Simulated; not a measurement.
# PdCs2I6, PBE with spin-orbit coupling: a self-consistent calculation at fixed positions

Program: an electronic-structure code (development build), plane waves with its own PAW datasets. The cell is strained, with displaced atoms. It was generated, and needn't be a real material.

## Input

Lengths are in Å, energies in eV and positions fractional. Keys for the starting density, mixing and convergence are left out.

```yaml
crystal:
  lattice:
    - [-4.384146, 4.305407, 4.465665]
    - [4.340475, -4.51115, 4.6233]
    - [4.606423, 4.733427, -4.665775]
  atoms:
    - { symbol: Pd, position: [0.959421, 0.936965, 0.962137] }
    - { symbol: Cs, position: [0.741458, 0.247477, 0.474713] }
    - { symbol: Cs, position: [0.200287, 0.723917, 0.467567] }
    - { symbol: I, position: [0.772313, 0.791459, 0.562963] }
    - { symbol: I, position: [0.80237, 0.206986, 0.002587] }
    - { symbol: I, position: [0.217159, 0.229637, 0.43634] }
    - { symbol: I, position: [0.207441, 0.820207, 0.02748] }
    - { symbol: I, position: [0.635072, 0.6562, 0.9783] }
    - { symbol: I, position: [0.35325, 0.379863, 0.001349] }
kpoints:
  mp_grid: { grid: [3, 3, 3], shift: [0.0, 0.0, 0.0] }
magnetization:
  noncollinear: true
  spin_orbit: true
scf:
  occupations: { method: fermi_dirac }
hamiltonian:
  pseudopotentials: { kind: paw_fr }
  xc: pbe
basis:
  ecutwfc: 420
```

## Result

- Free energy: -63426.2699 eV per cell, -7047.3633 eV per atom (its zero depends on the PAW datasets)
- Energy extrapolated to zero smearing: -63426.2484 eV per cell
- Valence electrons: 138
- k-points at the start of the run: 14
- Spin: spinor wavefunctions, with every site's spin moment under 0.01 μB

Electrons near each atom are the smooth valence density's integral over a sphere (radii in Å: Pd 1.40, Cs 1.40, I 1.40). The spheres may overlap, only waves up to 11 Å⁻¹ are summed, and the values aren't ionic charges.

| Atom | Electrons |
|---|---|
| Pd 1 | 17.42 |
| Cs 2 | 6.68 |
| Cs 3 | 6.69 |
| I 4 | 15.10 |
| I 5 | 15.11 |
| I 6 | 15.06 |
| I 7 | 15.28 |
| I 8 | 15.09 |
| I 9 | 15.08 |

Long-wave Fourier components of the smooth valence density, as its integral over the cell times exp(-iG·r), in electrons:

| h k l | d, Å | Re | Im |
|---|---|---|---|
| 0 1 -1 | 6.548 | 13.7 | 5.24 |
| 0 0 1 | 6.512 | 34.2 | 0.39 |
| 1 0 -1 | 6.396 | 15.2 | 1.68 |
| 0 1 0 | 6.346 | 10.9 | 6.95 |
| 1 0 0 | 6.264 | 12.4 | 3.54 |
| 1 -1 0 | 6.200 | 37.9 | 2.57 |
| 1 1 -1 | 4.541 | 49.2 | 4.41 |
| 1 -1 1 | 4.512 | 3.48 | 8.21 |
| 1 -1 -1 | 4.469 | 6.39 | -9.30 |
| 0 1 -2 | 3.808 | -8.02 | 3.52 |
| 1 1 -2 | 3.793 | 16.2 | 5.73 |
| 1 0 -2 | 3.765 | -2.04 | -0.72 |
| 0 2 -1 | 3.708 | 18.7 | 6.93 |
| 0 1 1 | 3.688 | -8.42 | 8.03 |

This state isn't known to be the ground state.
